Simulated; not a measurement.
# Cd3AlB4, a composed functional: a self-consistent calculation at fixed positions

Program: an electronic-structure code (development build), plane waves with its own PAW datasets. The cell is a known structure type with other elements put in, at an estimated volume. It was generated, and needn't be a real material.

## Input

Lengths are in Å, energies in eV and positions fractional. Keys for the starting density, mixing and convergence are left out.

```yaml
crystal:
  lattice:
    - [3.321052, 0.0, 0.0]
    - [0.0, 3.345997, 0.0]
    - [0.0, 0.0, 9.049743]
  atoms:
    - { symbol: Cd, position: [0.5, 0.0, 0.0] }
    - { symbol: Cd, position: [0.0, 0.0, 0.29923] }
    - { symbol: Cd, position: [0.0, 0.0, 0.70077] }
    - { symbol: Al, position: [0.5, 0.5, 0.5] }
    - { symbol: B, position: [0.0, 0.5, 0.1077] }
    - { symbol: B, position: [0.0, 0.5, 0.8923] }
    - { symbol: B, position: [0.5, 0.5, 0.2214] }
    - { symbol: B, position: [0.5, 0.5, 0.7786] }
kpoints:
  mp_grid: { grid: [4, 4, 1], shift: [0, 0, 0] }
magnetization:
  spin_polarized: false
scf:
  occupations: { method: fermi_dirac }
hamiltonian:
  pseudopotentials: { kind: paw }
  xc:
    exchange: pbe
    correlation: pbe
    exx: { coeff: 0.247, omega: 0.193 }
basis:
  ecutwfc: 420
```

## Result

The hybrid ran on the mesh above. Its free energy and density were then corrected to a 5×5×2 mesh, by adding the change that a PBE run showed between the two meshes.

- Free energy: -25929.2667 eV per cell, -3241.1583 eV per atom (its zero depends on the PAW datasets)
- Valence electrons: 75
- k-points at the start of the run: 9
- Spin: not polarised

Electrons near each atom are the smooth valence density's integral over a sphere (radii in Å: Cd 1.40, Al 1.40, B 1.15). The spheres may overlap, only waves up to 11 Å⁻¹ are summed, and the values aren't ionic charges.

| Atom | Electrons |
|---|---|
| Cd 1 | 18.97 |
| Cd 2 | 19.02 |
| Cd 3 | 19.02 |
| Al 4 | 1.94 |
| B 5 | 2.87 |
| B 6 | 2.87 |
| B 7 | 2.78 |
| B 8 | 2.78 |

Long-wave Fourier components of the smooth valence density, as its integral over the cell times exp(-iG·r), in electrons:

| h k l | d, Å | Re | Im |
|---|---|---|---|
| 0 0 1 | 9.050 | 10.2 | 0.00 |
| 0 0 2 | 4.525 | -12.1 | 0.00 |
| 0 1 0 | 3.346 | 36.0 | 0.00 |
| 1 0 0 | 3.321 | 13.6 | 0.00 |
| 0 1 1 | 3.138 | 3.13 | 0.00 |
| 0 1 -1 | 3.138 | 3.13 | 0.00 |
| 1 0 1 | 3.118 | -19.9 | 0.00 |
| 1 0 -1 | 3.118 | -19.9 | 0.00 |
| 0 0 3 | 3.017 | 32.1 | 0.00 |
| 0 1 2 | 2.690 | -6.38 | 0.00 |
| 0 1 -2 | 2.690 | -6.38 | 0.00 |
| 1 0 2 | 2.677 | -30.2 | 0.00 |
| 1 0 -2 | 2.677 | -30.2 | 0.00 |
| 1 1 0 | 2.357 | 11.1 | 0.00 |

This state isn't known to be the ground state.
